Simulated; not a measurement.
# ThSe, PBE: a self-consistent calculation at fixed positions

Program: an electronic-structure code (development build), plane waves with its own PAW datasets. The cell is a known structure type with other elements put in, at an estimated volume. It was generated, and needn't be a real material.

## Input

Lengths are in Å, energies in eV and positions fractional. Keys for the starting density, mixing and convergence are left out.

```yaml
crystal:
  lattice:
    - [0.0, 2.896945, 2.896945]
    - [2.896945, 0.0, 2.896945]
    - [2.896945, 2.896945, 0.0]
  atoms:
    - { symbol: Th, position: [0.0, 0.0, 0.0] }
    - { symbol: Se, position: [0.5, 0.5, 0.5] }
kpoints:
  mp_grid: { grid: [5, 5, 5], shift: [0.0, 0.0, 0.0] }
magnetization:
  spin_polarized: false
scf:
  occupations: { method: fermi_dirac, width: 0.0909 }
  lower_state_search: "off"
hamiltonian:
  pseudopotentials: { kind: paw }
  xc: pbe
basis:
  ecutwfc: 420
```

## Result

- Free energy: -18705.7045 eV per cell, -9352.8522 eV per atom (its zero depends on the PAW datasets)
- Energy extrapolated to zero smearing: -18705.6758 eV per cell
- Valence electrons: 28
- k-points at the start of the run: 10
- Spin: not polarised

Electrons near each atom are the smooth valence density's integral over a sphere (radii in Å: Th 1.40, Se 1.40). The spheres may overlap, only waves up to 11 Å⁻¹ are summed, and the values aren't ionic charges.

| Atom | Electrons |
|---|---|
| Th 1 | 8.63 |
| Se 2 | 15.38 |

Long-wave Fourier components of the smooth valence density, as its integral over the cell times exp(-iG·r), in electrons:

| h k l | d, Å | Re | Im |
|---|---|---|---|
| 0 0 1 | 3.345 | -6.94 | 0.00 |
| 0 1 0 | 3.345 | -6.94 | 0.00 |
| 1 0 0 | 3.345 | -6.94 | 0.00 |
| 1 1 1 | 3.345 | -6.94 | 0.00 |
| 0 1 1 | 2.897 | 14.2 | 0.00 |
| 1 0 1 | 2.897 | 14.2 | 0.00 |
| 1 1 0 | 2.897 | 14.2 | 0.00 |
| 0 1 -1 | 2.048 | 9.16 | 0.00 |
| 1 0 -1 | 2.048 | 9.16 | 0.00 |
| 1 1 2 | 2.048 | 9.16 | 0.00 |
| 1 2 1 | 2.048 | 9.16 | 0.00 |
| 1 -1 0 | 2.048 | 9.16 | 0.00 |
| 2 1 1 | 2.048 | 9.16 | 0.00 |
| 0 1 2 | 1.747 | -6.31 | 0.00 |

This state isn't known to be the ground state.
